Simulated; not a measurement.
# Sm2Sn6, PBE: a self-consistent calculation at fixed positions

Program: an electronic-structure code (development build), plane waves with its own PAW datasets. The cell is strained, with displaced atoms. It was generated, and needn't be a real material.

## Input

Lengths are in Å, energies in eV and positions fractional. Keys for the starting density, mixing and convergence are left out.

```yaml
crystal:
  lattice:
    - [9.070037, -0.031239, -0.079974]
    - [-0.015619, 4.565448, -0.118916]
    - [-0.039987, -0.118916, 4.61602]
  atoms:
    - { symbol: Sm, position: [0.003318, 0.02525, 0.994218] }
    - { symbol: Sm, position: [0.499187, 0.010763, 0.02068] }
    - { symbol: Sn, position: [0.006956, 0.488046, 0.534546] }
    - { symbol: Sn, position: [0.501742, 0.471195, 0.477545] }
    - { symbol: Sn, position: [0.239651, 0.02102, 0.459384] }
    - { symbol: Sn, position: [0.743585, 0.979885, 0.47658] }
    - { symbol: Sn, position: [0.239708, 0.547682, 0.999025] }
    - { symbol: Sn, position: [0.756193, 0.458848, 0.983991] }
kpoints:
  mp_grid: { grid: [2, 4, 4], shift: [0.5, 0.0, 0.5] }
magnetization:
  spin_polarized: false
scf:
  occupations: { method: fermi_dirac }
  lower_state_search: "off"
hamiltonian:
  pseudopotentials: { kind: paw }
  xc: pbe
basis:
  ecutwfc: 420
```

## Result

- Free energy: -52628.8749 eV per cell, -6578.6094 eV per atom (its zero depends on the PAW datasets)
- Energy extrapolated to zero smearing: -52628.1871 eV per cell
- Valence electrons: 116
- k-points at the start of the run: 16
- Spin: not polarised

Electrons near each atom are the smooth valence density's integral over a sphere (radii in Å: Sm 1.40, Sn 1.40). The spheres may overlap, only waves up to 11 Å⁻¹ are summed, and the values aren't ionic charges.

| Atom | Electrons |
|---|---|
| Sm 1 | 13.89 |
| Sm 2 | 13.85 |
| Sn 3 | 12.33 |
| Sn 4 | 12.31 |
| Sn 5 | 12.34 |
| Sn 6 | 12.30 |
| Sn 7 | 12.34 |
| Sn 8 | 12.31 |

Long-wave Fourier components of the smooth valence density, as its integral over the cell times exp(-iG·r), in electrons:

| h k l | d, Å | Re | Im |
|---|---|---|---|
| 1 0 0 | 9.069 | 1.65 | -0.77 |
| 0 0 1 | 4.611 | 2.97 | -3.50 |
| 0 1 0 | 4.561 | 2.95 | -5.09 |
| 2 0 0 | 4.534 | 2.44 | -4.35 |
| 1 0 -1 | 4.140 | 2.99 | -5.72 |
| 1 -1 0 | 4.087 | -3.92 | -0.07 |
| 1 0 1 | 4.081 | -0.84 | 5.19 |
| 1 1 0 | 4.062 | 1.94 | -0.06 |
| 0 1 -1 | 3.330 | 1.86 | 6.46 |
| 2 0 -1 | 3.262 | 1.37 | -0.31 |
| 2 -1 0 | 3.228 | 0.34 | 3.85 |
| 2 0 1 | 3.205 | 0.68 | 4.17 |
| 2 1 0 | 3.204 | 0.89 | -5.34 |
| 0 1 1 | 3.162 | 1.48 | -5.35 |

This state isn't known to be the ground state.
